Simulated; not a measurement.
# NaRhK2F6, r2SCAN: a self-consistent calculation at fixed positions

Program: an electronic-structure code (development build), plane waves with its own PAW datasets. The cell is a known structure type with other elements put in, at an estimated volume. It was generated, and needn't be a real material.

## Input

Lengths are in Å, energies in eV and positions fractional. Keys for the starting density, mixing and convergence are left out.

```yaml
crystal:
  lattice:
    - [0.0, 4.194697, 4.194697]
    - [4.194697, 0.0, 4.194697]
    - [4.194697, 4.194697, 0.0]
  atoms:
    - { symbol: Na, position: [0.5, 0.5, 0.5] }
    - { symbol: Rh, position: [0.0, 0.0, 0.0] }
    - { symbol: K, position: [0.25, 0.25, 0.25] }
    - { symbol: K, position: [0.75, 0.75, 0.75] }
    - { symbol: F, position: [0.766, 0.234, 0.234] }
    - { symbol: F, position: [0.234, 0.766, 0.234] }
    - { symbol: F, position: [0.234, 0.766, 0.766] }
    - { symbol: F, position: [0.766, 0.234, 0.766] }
    - { symbol: F, position: [0.234, 0.234, 0.766] }
    - { symbol: F, position: [0.766, 0.766, 0.234] }
kpoints:
  mp_grid: { grid: [4, 4, 4], shift: [0.0, 0.0, 0.0] }
magnetization:
  spin_polarized: false
scf:
  occupations: { method: fermi_dirac }
  lower_state_search: "off"
hamiltonian:
  pseudopotentials: { kind: paw }
  xc: r2scan
basis:
  ecutwfc: 500
```

## Result

- Free energy: -15856.4289 eV per cell, -1585.6429 eV per atom (its zero depends on the PAW datasets)
- Energy extrapolated to zero smearing: -15856.4289 eV per cell
- Valence electrons: 86
- k-points at the start of the run: 8
- Spin: not polarised

Electrons near each atom are the smooth valence density's integral over a sphere (radii in Å: Na 1.40, Rh 1.40, K 1.40, F 0.96). The spheres may overlap, only waves up to 11 Å⁻¹ are summed, and the values aren't ionic charges.

| Atom | Electrons |
|---|---|
| Na 1 | 8.50 |
| Rh 2 | 16.79 |
| K 3 | 7.81 |
| K 4 | 7.81 |
| F 5 | 6.75 |
| F 6 | 6.75 |
| F 7 | 6.75 |
| F 8 | 6.75 |
| F 9 | 6.75 |
| F 10 | 6.75 |

Long-wave Fourier components of the smooth valence density, as its integral over the cell times exp(-iG·r), in electrons:

| h k l | d, Å | Re | Im |
|---|---|---|---|
| 0 0 1 | 4.844 | 9.90 | 0.00 |
| 0 1 0 | 4.844 | 9.90 | 0.00 |
| 1 0 0 | 4.844 | 9.90 | 0.00 |
| 1 1 1 | 4.844 | 9.90 | 0.00 |
| 0 1 1 | 4.195 | 20.4 | 0.00 |
| 1 0 1 | 4.195 | 20.4 | 0.00 |
| 1 1 0 | 4.195 | 20.4 | 0.00 |
| 0 1 -1 | 2.966 | 16.5 | 0.00 |
| 1 0 -1 | 2.966 | 16.5 | 0.00 |
| 1 1 2 | 2.966 | 16.5 | 0.00 |
| 1 2 1 | 2.966 | 16.5 | 0.00 |
| 1 -1 0 | 2.966 | 16.5 | 0.00 |
| 2 1 1 | 2.966 | 16.5 | 0.00 |
| 0 1 2 | 2.530 | 1.89 | 0.00 |

This state isn't known to be the ground state.
